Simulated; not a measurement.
# Ti4O12Ca4, r2SCAN +U: a self-consistent calculation at fixed positions

Program: an electronic-structure code (development build), plane waves with its own PAW datasets. The cell is a crystal's, with a point defect. It was generated, and needn't be a real material. It carries a charge of -1 e.

## Input

Lengths are in Å, energies in eV and positions fractional. Keys for the starting density, mixing and convergence are left out.

```yaml
crystal:
  lattice:
    - [3.8852452, 3.8852452, 0.0]
    - [-3.8852452, 3.8852452, 0.0]
    - [0.0, 0.0, 7.77049041]
  atoms:
    - { symbol: Ti, position: [0.0, 0.0, 0.0], spin: 1.0 }
    - { symbol: Ti, position: [0.0, 0.0, 0.5] }
    - { symbol: Ti, position: [0.5, 0.5, 0.0] }
    - { symbol: Ti, position: [0.5, 0.5, 0.5] }
    - { symbol: O, position: [0.261088183, 0.738911817, 0.0] }
    - { symbol: O, position: [0.25, 0.75, 0.5] }
    - { symbol: O, position: [0.738911817, 0.261088183, 0.0] }
    - { symbol: O, position: [0.75, 0.25, 0.5] }
    - { symbol: O, position: [0.261088183, 0.261088183, 0.0] }
    - { symbol: O, position: [0.25, 0.25, 0.5] }
    - { symbol: O, position: [0.738911817, 0.738911817, 0.0] }
    - { symbol: O, position: [0.75, 0.75, 0.5] }
    - { symbol: O, position: [0.0, 0.0, 0.261088183] }
    - { symbol: O, position: [0.0, 0.0, 0.738911817] }
    - { symbol: O, position: [0.5, 0.5, 0.25] }
    - { symbol: O, position: [0.5, 0.5, 0.75] }
    - { symbol: Ca, position: [0.5, 0.0, 0.25] }
    - { symbol: Ca, position: [0.5, 0.0, 0.75] }
    - { symbol: Ca, position: [0.0, 0.5, 0.25] }
    - { symbol: Ca, position: [0.0, 0.5, 0.75] }
kpoints:
  mp_grid: { grid: [4, 4, 3], shift: [0.5, 0.5, 0.0] }
magnetization:
  spin_polarized: true
scf:
  occupations: { method: fermi_dirac }
hamiltonian:
  pseudopotentials: { kind: paw }
  xc: r2scan
  hubbard:
    projectors: all-electron-ortho-atomic
    sites: [{ species: Ti, l: d, u_eff: 3.89 }]
basis:
  ecutwfc: 500
total_charge: -1
```

## Result

- Free energy: -24138.3730 eV per cell, -1206.9186 eV per atom (its zero depends on the PAW datasets)
- Energy extrapolated to zero smearing: -24138.3727 eV per cell
- Valence electrons: 161
- k-points at the start of the run: 24 (the crystal's symmetry wasn't imposed)
- Spin: collinear
- Total spin moment of the cell: about 1.0 μB

Electrons near each atom are the smooth valence density's integral over a sphere (radii in Å: Ti 1.40, O 0.95, Ca 1.40). The spheres may overlap, only waves up to 11 Å⁻¹ are summed, and the values aren't ionic charges. The spin moments are the program's own, from other spheres that don't overlap.

| Atom | Electrons | Spin moment, μB |
|---|---|---|
| Ti 1 | 11.54 | 0.69 |
| Ti 2 | 12.39 | 0.02 |
| Ti 3 | 12.72 | 0.02 |
| Ti 4 | 12.06 | 0.01 |
| O 5 | 5.82 | -0.01 |
| O 6 | 5.81 | 0.00 |
| O 7 | 5.82 | -0.01 |
| O 8 | 5.81 | 0.00 |
| O 9 | 5.82 | -0.01 |
| O 10 | 5.81 | 0.00 |
| O 11 | 5.82 | -0.01 |
| O 12 | 5.81 | 0.00 |
| O 13 | 5.82 | 0.00 |
| O 14 | 5.82 | 0.00 |
| O 15 | 5.81 | 0.00 |
| O 16 | 5.81 | 0.00 |
| Ca 17 | 8.34 | 0.00 |
| Ca 18 | 8.34 | 0.00 |
| Ca 19 | 8.33 | 0.00 |
| Ca 20 | 8.33 | 0.00 |

Long-wave Fourier components of the smooth valence density, as the integral over the cell of the density times exp(-iG·r), in electrons:

| h k l | d, Å | Re | Im |
|---|---|---|---|
| 0 0 1 | 7.771 | -0.69 | 0.00 |
| 0 1 0 | 5.495 | -1.51 | 0.00 |
| 1 0 0 | 5.495 | -1.47 | 0.00 |
| 0 1 1 | 4.486 | -2.22 | 0.00 |
| 0 1 -1 | 4.486 | -2.22 | 0.00 |
| 1 0 1 | 4.486 | -2.18 | 0.00 |
| 1 0 -1 | 4.486 | -2.18 | 0.00 |
| 0 0 2 | 3.885 | 27.8 | 0.00 |
| 1 1 0 | 3.885 | 27.9 | 0.00 |
| 1 -1 0 | 3.885 | 27.9 | 0.00 |
| 1 1 1 | 3.475 | -0.48 | 0.00 |
| 1 1 -1 | 3.475 | -0.48 | 0.00 |
| 1 -1 1 | 3.475 | -0.48 | 0.00 |
| 1 -1 -1 | 3.475 | -0.48 | 0.00 |

This state isn't known to be the ground state.
